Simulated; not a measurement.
# V2B4, PBE with spin-orbit coupling: a self-consistent calculation at fixed positions

Program: an electronic-structure code (development build), plane waves with its own PAW datasets. The cell matches entry 2107290 of the Crystallography Open Database, at 0.973 times its volume per atom.

## Input

Lengths are in Å, energies in eV and positions fractional. Keys for the starting density, mixing and convergence are left out.

```yaml
crystal:
  lattice:
    - [1.48525526, 2.57253326, 0.0]
    - [-1.48525526, 2.57253326, 3.02828173]
    - [2.97051052, 0.0, 3.02828173]
  atoms:
    - { symbol: V, position: [0.0, 0.0, 0.0], spin: 2, spin_axis: [0.70026, 0.0, 0.71388] }
    - { symbol: V, position: [0.5, 0.5, 0.5], spin: -2, spin_axis: [0.70026, 0.0, 0.71388] }
    - { symbol: B, position: [0.249995, 0.416665, 0.083335] }
    - { symbol: B, position: [0.749995, 0.916665, 0.583335] }
    - { symbol: B, position: [0.25, 0.08333, 0.41667] }
    - { symbol: B, position: [0.75, 0.58333, 0.91667] }
kpoints:
  mp_grid: { grid: [7, 5, 5], shift: [0.0, 0.5, 0.5] }
magnetization:
  noncollinear: true
  spin_orbit: true
scf:
  occupations: { method: gaussian, width: 0.0286 }
hamiltonian:
  pseudopotentials: { kind: paw_fr }
  xc: pbe
basis:
  ecutwfc: 420
```

## Result

- Free energy: -6453.1017 eV per cell, -1075.5170 eV per atom (its zero depends on the PAW datasets)
- Energy extrapolated to zero smearing: -6453.1010 eV per cell
- Valence electrons: 38
- k-points at the start of the run: 88
- Spin: spinor wavefunctions, with every site's spin moment under 0.01 μB

Electrons near each atom are the smooth valence density's integral over a sphere (radii in Å: V 1.40, B 1.15). The spheres may overlap, only waves up to 11 Å⁻¹ are summed, and the values aren't ionic charges.

| Atom | Electrons |
|---|---|
| V 1 | 12.95 |
| V 2 | 12.95 |
| B 3 | 3.61 |
| B 4 | 3.61 |
| B 5 | 3.61 |
| B 6 | 3.61 |

Long-wave Fourier components of the smooth valence density, as its integral over the cell times exp(-iG·r), in electrons:

| h k l | d, Å | Re | Im |
|---|---|---|---|
| 0 1 1 | 3.028 | 11.1 | 0.00 |
| 0 1 -1 | 2.572 | 12.5 | 0.00 |
| 1 0 1 | 2.572 | 12.5 | 0.00 |
| 1 1 0 | 2.572 | 12.5 | 0.00 |
| 0 2 0 | 1.961 | 12.1 | 0.00 |
| 1 1 2 | 1.961 | 12.1 | 0.00 |
| 0 0 2 | 1.961 | 12.1 | 0.00 |
| 1 -1 0 | 1.961 | 12.1 | 0.00 |
| 1 2 1 | 1.961 | 12.1 | 0.00 |
| 1 0 -1 | 1.961 | 12.1 | 0.00 |
| 0 2 2 | 1.514 | 7.96 | 0.00 |
| 1 -1 2 | 1.485 | 7.39 | 0.00 |
| 1 2 -1 | 1.485 | 7.39 | 0.00 |
| 2 1 1 | 1.485 | 7.39 | 0.00 |

This state isn't known to be the ground state.
